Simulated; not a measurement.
# AgS2Nb, a composed functional: a self-consistent calculation at fixed positions

Program: an electronic-structure code (development build), plane waves with its own PAW datasets. The cell is a known structure type with other elements put in, then strained and with its atoms displaced. It was generated, and needn't be a real material.

## Input

Lengths are in Å, energies in eV and positions fractional. Keys for the starting density, mixing and convergence are left out.

```yaml
crystal:
  lattice:
    - [1.6939, 3.045968, 0.057082]
    - [-1.783397, 3.09764, 0.034014]
    - [0.075082, -1.944702, 6.68291]
  atoms:
    - { symbol: Ag, position: [0.012759, 0.004515, 0.013057] }
    - { symbol: S, position: [0.096113, 0.179205, 0.393536] }
    - { symbol: S, position: [0.208013, 0.270401, 0.796247] }
    - { symbol: Nb, position: [0.811744, 0.874969, 0.576928] }
kpoints:
  mp_grid: { grid: [6, 6, 3], shift: [0.5, 0.5, 0.5] }
magnetization:
  spin_polarized: false
scf:
  occupations: { method: fermi_dirac }
  lower_state_search: "off"
hamiltonian:
  pseudopotentials: { kind: paw }
  xc: { exchange: r2scan, correlation: pbe }
basis:
  ecutwfc: 500
```

## Result

- Free energy: -13981.1921 eV per cell, -3495.2980 eV per atom (its zero depends on the PAW datasets)
- Energy extrapolated to zero smearing: -13981.1825 eV per cell
- Valence electrons: 44
- k-points at the start of the run: 54
- Spin: not polarised

Electrons near each atom are the smooth valence density's integral over a sphere (radii in Å: Ag 1.40, S 1.32, Nb 1.40). The spheres may overlap, only waves up to 11 Å⁻¹ are summed, and the values aren't ionic charges.

| Atom | Electrons |
|---|---|
| Ag 1 | 18.17 |
| S 2 | 5.76 |
| S 3 | 5.75 |
| Nb 4 | 11.63 |

Long-wave Fourier components of the smooth valence density, as the integral over the cell of the density times exp(-iG·r), in electrons:

| h k l | d, Å | Re | Im |
|---|---|---|---|
| 0 0 1 | 6.710 | 4.83 | 5.46 |
| 0 0 2 | 3.355 | 15.8 | -3.69 |
| 0 1 0 | 3.030 | 18.4 | -0.62 |
| 1 1 -1 | 3.021 | 18.8 | -0.45 |
| 1 0 0 | 2.966 | 17.8 | 1.22 |
| 1 1 0 | 2.962 | 6.88 | 1.89 |
| 0 1 -1 | 2.929 | 8.52 | -3.58 |
| 1 0 -1 | 2.843 | 10.0 | -5.29 |
| 0 1 1 | 2.620 | 5.87 | -2.87 |
| 1 0 1 | 2.599 | 6.81 | -5.65 |
| 1 1 -2 | 2.586 | 5.24 | 2.88 |
| 1 1 1 | 2.478 | 9.04 | -7.46 |
| 0 1 -2 | 2.435 | 7.55 | 6.91 |
| 1 0 -2 | 2.369 | 5.90 | 4.53 |

This state isn't known to be the ground state.
